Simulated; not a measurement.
# LaAs, PBE: a self-consistent calculation at fixed positions

Program: an electronic-structure code (development build), plane waves with its own PAW datasets. The cell is a known structure type with other elements put in, then strained and with its atoms displaced. It was generated, and needn't be a real material.

## Input

Lengths are in Å, energies in eV and positions fractional. Keys for the starting density, mixing and convergence are left out.

```yaml
crystal:
  lattice:
    - [-0.028482, 3.070101, 3.043394]
    - [2.977275, -0.006129, 3.02104]
    - [3.023075, 3.093548, -0.051929]
  atoms:
    - { symbol: La, position: [0.038435, 0.909294, 0.988044] }
    - { symbol: As, position: [0.605466, 0.460097, 0.449433] }
kpoints:
  mp_grid: { grid: [5, 5, 5], shift: [0.0, 0.5, 0.0] }
magnetization:
  spin_polarized: false
scf:
  occupations: { method: fermi_dirac }
  lower_state_search: "off"
hamiltonian:
  pseudopotentials: { kind: paw }
  xc: pbe
basis:
  ecutwfc: 420
```

## Result

- Free energy: -11109.0407 eV per cell, -5554.5204 eV per atom (its zero depends on the PAW datasets)
- Energy extrapolated to zero smearing: -11109.0393 eV per cell
- Valence electrons: 26
- k-points at the start of the run: 63
- Spin: not polarised

Electrons near each atom are the smooth valence density's integral over a sphere (radii in Å: La 1.40, As 1.40). The spheres may overlap, only waves up to 11 Å⁻¹ are summed, and the values aren't ionic charges.

| Atom | Electrons |
|---|---|
| La 1 | 8.25 |
| As 2 | 14.25 |

Long-wave Fourier components of the smooth valence density, as its integral over the cell times exp(-iG·r), in electrons:

| h k l | d, Å | Re | Im |
|---|---|---|---|
| 0 0 1 | 3.571 | -5.54 | -3.14 |
| 1 0 0 | 3.535 | -3.85 | 5.69 |
| 0 1 0 | 3.499 | -6.54 | -0.03 |
| 1 1 1 | 3.490 | -6.46 | 3.05 |
| 1 0 1 | 3.085 | 13.9 | -4.21 |
| 1 1 0 | 3.057 | 13.2 | -2.83 |
| 0 1 1 | 3.014 | 11.8 | 7.89 |
| 0 1 -1 | 2.182 | 9.41 | 0.39 |
| 1 0 -1 | 2.173 | 6.09 | -6.98 |
| 1 1 2 | 2.162 | 9.15 | 2.57 |
| 2 1 1 | 2.161 | 7.42 | -4.96 |
| 1 -1 0 | 2.150 | 5.94 | -7.39 |
| 1 2 1 | 2.121 | 8.41 | 2.63 |
| 1 0 2 | 1.867 | -5.49 | 0.07 |

This state isn't known to be the ground state.
